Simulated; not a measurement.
# Nd2Ce2Se6, PBE: a self-consistent calculation at fixed positions

Program: an electronic-structure code (development build), plane waves with its own PAW datasets. The cell is a known structure type with other elements put in, then strained and with its atoms displaced. It was generated, and needn't be a real material.

## Input

Lengths are in Å, energies in eV and positions fractional. Keys for the starting density, mixing and convergence are left out.

```yaml
crystal:
  lattice:
    - [4.031974, -0.011311, -0.014839]
    - [2.034394, -6.694507, -0.034351]
    - [0.036621, -0.040841, -10.268718]
  atoms:
    - { symbol: Nd, position: [0.751213, 0.493594, 0.74328] }
    - { symbol: Nd, position: [0.235966, 0.523876, 0.255329] }
    - { symbol: Ce, position: [0.995901, 0.043739, 0.982123] }
    - { symbol: Ce, position: [0.979179, 0.996844, 0.498998] }
    - { symbol: Se, position: [0.336278, 0.287181, 0.940821] }
    - { symbol: Se, position: [0.647171, 0.736643, 0.454691] }
    - { symbol: Se, position: [0.681486, 0.696535, 0.060459] }
    - { symbol: Se, position: [0.372005, 0.249689, 0.555105] }
    - { symbol: Se, position: [0.09269, 0.830741, 0.765845] }
    - { symbol: Se, position: [0.899232, 0.190305, 0.265761] }
kpoints:
  mp_grid: { grid: [5, 3, 2], shift: [0.0, 0.5, 0.5] }
magnetization:
  spin_polarized: false
scf:
  occupations: { method: fermi_dirac }
  lower_state_search: "off"
hamiltonian:
  pseudopotentials: { kind: paw }
  xc: pbe
basis:
  ecutwfc: 420
```

## Result

- Free energy: -60640.4347 eV per cell, -6064.0435 eV per atom (its zero depends on the PAW datasets)
- Energy extrapolated to zero smearing: -60639.5541 eV per cell
- Valence electrons: 148
- k-points at the start of the run: 15
- Spin: not polarised

Electrons near each atom are the smooth valence density's integral over a sphere (radii in Å: Nd 1.40, Ce 1.40, Se 1.40). The spheres may overlap, only waves up to 11 Å⁻¹ are summed, and the values aren't ionic charges.

| Atom | Electrons |
|---|---|
| Nd 1 | 11.44 |
| Nd 2 | 11.44 |
| Ce 3 | 9.49 |
| Ce 4 | 9.55 |
| Se 5 | 15.25 |
| Se 6 | 15.18 |
| Se 7 | 14.99 |
| Se 8 | 15.16 |
| Se 9 | 15.16 |
| Se 10 | 15.12 |

Long-wave Fourier components of the smooth valence density, as its integral over the cell times exp(-iG·r), in electrons:

| h k l | d, Å | Re | Im |
|---|---|---|---|
| 0 0 1 | 10.268 | -1.65 | 1.91 |
| 0 1 0 | 6.689 | -1.10 | -2.43 |
| 0 1 1 | 5.625 | -10.2 | 2.78 |
| 0 1 -1 | 5.584 | -1.29 | -3.97 |
| 0 0 2 | 5.134 | 11.3 | 5.72 |
| 0 1 2 | 4.088 | 16.2 | 2.79 |
| 0 1 -2 | 4.057 | 11.6 | -5.61 |
| 1 1 0 | 3.866 | -1.36 | -1.16 |
| 1 0 0 | 3.854 | 6.18 | 3.27 |
| 1 1 1 | 3.629 | -6.78 | -0.63 |
| 1 0 1 | 3.614 | 16.0 | -3.48 |
| 1 1 -1 | 3.607 | 7.97 | -1.74 |
| 1 0 -1 | 3.603 | -7.16 | -1.77 |
| 0 0 3 | 3.423 | -2.33 | 2.99 |

This state isn't known to be the ground state.
